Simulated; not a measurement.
# Sb4Zn2S8, r2SCAN: a self-consistent calculation at fixed positions

Program: an electronic-structure code (development build), plane waves with its own PAW datasets. The cell is a slab in vacuum. It was generated, and needn't be a real material.

## Input

Lengths are in Å, energies in eV and positions fractional. Keys for the starting density, mixing and convergence are left out.

```yaml
crystal:
  lattice:
    - [6.992513, 0.0, 0.0]
    - [2.316855, 6.580334, 0.0]
    - [0.0, 0.0, 23.51394345]
  atoms:
    - { symbol: Sb, position: [0.094895, 0.894925, 0.46176884] }
    - { symbol: Sb, position: [0.616503, 0.384572, 0.62632428] }
    - { symbol: Sb, position: [0.077365, 0.41227, 0.36587757] }
    - { symbol: Sb, position: [0.614245, 0.843694, 0.54579775] }
    - { symbol: Zn, position: [0.6327, 0.374852, 0.4599573] }
    - { symbol: Zn, position: [0.158454, 0.91089, 0.62491892] }
    - { symbol: S, position: [0.270757, 0.509558, 0.4529161] }
    - { symbol: S, position: [0.732123, 0.041547, 0.63656718] }
    - { symbol: S, position: [0.265027, 0.021497, 0.36148764] }
    - { symbol: S, position: [0.785295, 0.484014, 0.53077846] }
    - { symbol: S, position: [0.771327, 0.021043, 0.45301632] }
    - { symbol: S, position: [0.267206, 0.469056, 0.63851236] }
    - { symbol: S, position: [0.706872, 0.54113, 0.3685053] }
    - { symbol: S, position: [0.241212, 0.003339, 0.5428314] }
kpoints:
  mp_grid: { grid: [3, 3, 1], shift: [0.5, 0.5, 0.0] }
magnetization:
  spin_polarized: false
scf:
  occupations: { method: fermi_dirac, width: 0.0407 }
  lower_state_search: "off"
hamiltonian:
  pseudopotentials: { kind: paw }
  xc: r2scan
efield:
  axis: 3
  dipole_correction: true
basis:
  ecutwfc: 500
```

## Result

- Free energy: -39891.9221 eV per cell, -2849.4230 eV per atom (its zero depends on the PAW datasets)
- Energy extrapolated to zero smearing: -39891.9066 eV per cell
- Valence electrons: 132
- k-points at the start of the run: 5
- Spin: not polarised

Electrons near each atom are the smooth valence density's integral over a sphere (radii in Å: Sb 1.40, Zn 1.40, S 1.32). The spheres may overlap, only waves up to 11 Å⁻¹ are summed, and the values aren't ionic charges.

| Atom | Electrons |
|---|---|
| Sb 1 | 13.25 |
| Sb 2 | 13.17 |
| Sb 3 | 12.90 |
| Sb 4 | 13.00 |
| Zn 5 | 11.32 |
| Zn 6 | 10.98 |
| S 7 | 5.27 |
| S 8 | 5.33 |
| S 9 | 5.05 |
| S 10 | 5.38 |
| S 11 | 5.51 |
| S 12 | 5.21 |
| S 13 | 5.18 |
| S 14 | 5.49 |

Long-wave Fourier components of the smooth valence density, as its integral over the cell times exp(-iG·r), in electrons:

| h k l | d, Å | Re | Im |
|---|---|---|---|
| 0 0 1 | 23.514 | -107 | 4.95 |
| 0 0 2 | 11.757 | 49.2 | -5.87 |
| 0 0 3 | 7.838 | 4.93 | 1.22 |
| 1 0 0 | 6.596 | -0.28 | 2.53 |
| 0 1 0 | 6.580 | -1.99 | -1.31 |
| 1 0 1 | 6.351 | -4.52 | -18.4 |
| 1 0 -1 | 6.351 | 7.72 | 9.29 |
| 0 1 1 | 6.337 | -5.20 | 7.10 |
| 0 1 -1 | 6.337 | 2.44 | -11.2 |
| 0 0 4 | 5.878 | -26.8 | 7.21 |
| 1 0 2 | 5.752 | 4.12 | 28.5 |
| 1 0 -2 | 5.752 | -13.0 | -10.9 |
| 0 1 2 | 5.742 | 15.4 | -4.07 |
| 0 1 -2 | 5.742 | 1.97 | 22.7 |

This state isn't known to be the ground state.
